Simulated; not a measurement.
# HgO2Rb2, PBE: a self-consistent calculation at fixed positions

Program: an electronic-structure code (development build), plane waves with its own PAW datasets. The cell is strained, with displaced atoms. It was generated, and needn't be a real material.

## Input

Lengths are in Å, energies in eV and positions fractional. Keys for the starting density, mixing and convergence are left out.

```yaml
crystal:
  lattice:
    - [-0.091687, 4.125449, 0.005013]
    - [3.928089, -0.091687, -0.056113]
    - [2.014721, 2.008258, -7.136012]
  atoms:
    - { symbol: Hg, position: [0.000924, 0.00823, 0.99815] }
    - { symbol: O, position: [0.140357, 0.136574, 0.730506] }
    - { symbol: O, position: [0.888297, 0.871297, 0.276474] }
    - { symbol: Rb, position: [0.301583, 0.358846, 0.332685] }
    - { symbol: Rb, position: [0.643033, 0.673265, 0.665335] }
kpoints:
  mp_grid: { grid: [5, 5, 3], shift: [0.0, 0.0, 0.5] }
magnetization:
  spin_polarized: false
scf:
  occupations: { method: fermi_dirac }
  lower_state_search: "off"
hamiltonian:
  pseudopotentials: { kind: paw }
  xc: pbe
basis:
  ecutwfc: 420
```

## Result

- Free energy: -21483.0179 eV per cell, -4296.6036 eV per atom (its zero depends on the PAW datasets)
- Energy extrapolated to zero smearing: -21483.0179 eV per cell
- Valence electrons: 50
- k-points at the start of the run: 38
- Spin: not polarised

Electrons near each atom are the smooth valence density's integral over a sphere (radii in Å: Hg 1.40, O 0.95, Rb 1.40). The spheres may overlap, only waves up to 11 Å⁻¹ are summed, and the values aren't ionic charges.

| Atom | Electrons |
|---|---|
| Hg 1 | 18.97 |
| O 2 | 5.64 |
| O 3 | 5.60 |
| Rb 4 | 7.52 |
| Rb 5 | 7.51 |

Long-wave Fourier components of the smooth valence density, as the integral over the cell of the density times exp(-iG·r), in electrons:

| h k l | d, Å | Re | Im |
|---|---|---|---|
| 0 0 1 | 7.108 | 8.78 | 0.18 |
| 1 0 0 | 3.961 | 17.1 | -1.66 |
| 1 0 1 | 3.958 | 15.6 | -1.65 |
| 0 1 1 | 3.810 | 16.4 | -0.45 |
| 0 1 0 | 3.756 | 15.6 | -0.33 |
| 0 0 2 | 3.554 | -0.80 | 0.69 |
| 1 0 -1 | 3.112 | 14.0 | 1.74 |
| 1 0 2 | 3.108 | 13.3 | 2.91 |
| 0 1 2 | 3.064 | 13.3 | -0.59 |
| 0 1 -1 | 2.982 | 13.1 | -1.64 |
| 1 -1 0 | 2.909 | 28.6 | 2.14 |
| 1 1 1 | 2.780 | 27.5 | -1.10 |
| 1 -1 -1 | 2.713 | 6.42 | -0.68 |
| 1 -1 1 | 2.672 | 6.67 | -0.07 |

This state isn't known to be the ground state.
